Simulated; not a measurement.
# Ba4Sb4Au2, r2SCAN: a self-consistent calculation at fixed positions

Program: an electronic-structure code (development build), plane waves with its own PAW datasets. The cell is a known structure type with other elements put in, at an estimated volume. It was generated, and needn't be a real material.

## Input

Lengths are in Å, energies in eV and positions fractional. Keys for the starting density, mixing and convergence are left out.

```yaml
crystal:
  lattice:
    - [0.0, 0.0, 7.087622]
    - [7.196385, -3.662045, 3.543811]
    - [7.196385, 3.662045, -3.543811]
  atoms:
    - { symbol: Ba, position: [0.29777, 0.06494, 0.66048] }
    - { symbol: Ba, position: [0.70223, 0.93506, 0.33952] }
    - { symbol: Ba, position: [0.20223, 0.66048, 0.06494] }
    - { symbol: Ba, position: [0.79777, 0.33952, 0.93506] }
    - { symbol: Sb, position: [0.29336, 0.81765, 0.40437] }
    - { symbol: Sb, position: [0.70664, 0.18235, 0.59563] }
    - { symbol: Sb, position: [0.20664, 0.40437, 0.81765] }
    - { symbol: Sb, position: [0.79336, 0.59563, 0.18235] }
    - { symbol: Au, position: [0.25, 0.5, 0.5] }
    - { symbol: Au, position: [0.75, 0.5, 0.5] }
kpoints:
  mp_grid: { grid: [4, 3, 3], shift: [0.0, 0.5, 0.5] }
magnetization:
  spin_polarized: false
scf:
  occupations: { method: methfessel_paxton, width: 0.0166 }
  lower_state_search: "off"
hamiltonian:
  pseudopotentials: { kind: paw }
  xc: r2scan
basis:
  ecutwfc: 500
```

## Result

- Free energy: -76191.2599 eV per cell, -7619.1260 eV per atom (its zero depends on the PAW datasets)
- Energy extrapolated to zero smearing: -76191.2597 eV per cell
- Valence electrons: 138
- k-points at the start of the run: 14
- Spin: not polarised

Electrons near each atom are the smooth valence density's integral over a sphere (radii in Å: Ba 1.40, Sb 1.40, Au 1.40). The spheres may overlap, only waves up to 11 Å⁻¹ are summed, and the values aren't ionic charges.

| Atom | Electrons |
|---|---|
| Ba 1 | 7.34 |
| Ba 2 | 7.34 |
| Ba 3 | 7.34 |
| Ba 4 | 7.34 |
| Sb 5 | 13.14 |
| Sb 6 | 13.14 |
| Sb 7 | 13.14 |
| Sb 8 | 13.14 |
| Au 9 | 17.89 |
| Au 10 | 17.89 |

Long-wave Fourier components of the smooth valence density, as its integral over the cell times exp(-iG·r), in electrons:

| h k l | d, Å | Re | Im |
|---|---|---|---|
| 0 1 1 | 7.196 | 39.5 | 0.00 |
| 0 1 0 | 6.527 | -39.3 | 0.00 |
| 0 0 1 | 6.527 | -39.3 | 0.00 |
| 1 2 0 | 4.157 | 22.1 | 0.00 |
| 1 -1 -1 | 4.157 | 22.1 | 0.00 |
| 1 0 -2 | 4.157 | -22.1 | 0.00 |
| 1 1 1 | 4.157 | -22.1 | 0.00 |
| 0 1 2 | 4.013 | -27.8 | 0.00 |
| 0 2 1 | 4.013 | -27.8 | 0.00 |
| 0 1 -1 | 3.662 | -23.6 | 0.00 |
| 0 2 2 | 3.598 | -28.7 | 0.00 |
| 2 1 -1 | 3.544 | 31.6 | 0.00 |
| 0 2 0 | 3.264 | 21.3 | 0.00 |
| 0 0 2 | 3.264 | 21.3 | 0.00 |

This state isn't known to be the ground state.
